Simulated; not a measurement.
# ErH2, B3LYP: a self-consistent calculation at fixed positions

Program: an electronic-structure code (development build), plane waves with its own PAW datasets. The cell is a known structure type with other elements put in, at an estimated volume. It was generated, and needn't be a real material.

## Input

Lengths are in Å, energies in eV and positions fractional. Keys for the starting density, mixing and convergence are left out.

```yaml
crystal:
  lattice:
    - [0.0, 2.564811, 2.564811]
    - [2.564811, 0.0, 2.564811]
    - [2.564811, 2.564811, 0.0]
  atoms:
    - { symbol: Er, position: [0.0, 0.0, 0.0] }
    - { symbol: H, position: [0.25, 0.25, 0.25] }
    - { symbol: H, position: [0.75, 0.75, 0.75] }
kpoints:
  mp_grid: { grid: [4, 4, 4], shift: [0, 0, 0] }
magnetization:
  spin_polarized: false
scf:
  occupations: { method: gaussian, width: 0.1064 }
hamiltonian:
  pseudopotentials: { kind: paw }
  xc: b3lyp
basis:
  ecutwfc: 420
```

## Result

The hybrid ran on the mesh above. Its free energy and density were then corrected to a 6×6×6 mesh, by adding the change that a BLYP run showed between the two meshes.

- Free energy: -12130.6847 eV per cell, -4043.5616 eV per atom (its zero depends on the PAW datasets)
- Valence electrons: 24
- k-points at the start of the run: 8
- Spin: not polarised

Electrons near each atom are the smooth valence density's integral over a sphere (radii in Å: Er 1.40, H 0.66). The spheres may overlap, only waves up to 11 Å⁻¹ are summed, and the values aren't ionic charges.

| Atom | Electrons |
|---|---|
| Er 1 | 20.13 |
| H 2 | 0.74 |
| H 3 | 0.74 |

Long-wave Fourier components of the smooth valence density, as its integral over the cell times exp(-iG·r), in electrons:

| h k l | d, Å | Re | Im |
|---|---|---|---|
| 0 0 1 | 2.962 | 14.6 | 0.00 |
| 0 1 0 | 2.962 | 14.6 | 0.00 |
| 1 0 0 | 2.962 | 14.6 | 0.00 |
| 1 1 1 | 2.962 | 14.6 | 0.00 |
| 0 1 1 | 2.565 | 11.6 | 0.00 |
| 1 0 1 | 2.565 | 11.6 | 0.00 |
| 1 1 0 | 2.565 | 11.6 | 0.00 |
| 0 1 -1 | 1.814 | 10.0 | 0.00 |
| 1 0 -1 | 1.814 | 10.0 | 0.00 |
| 1 1 2 | 1.814 | 10.0 | 0.00 |
| 1 -1 0 | 1.814 | 10.0 | 0.00 |
| 1 2 1 | 1.814 | 10.0 | 0.00 |
| 2 1 1 | 1.814 | 10.0 | 0.00 |
| 0 1 2 | 1.547 | 7.12 | 0.00 |

A later search on this cell and these settings reached a lower state, so the state above isn't the ground state.
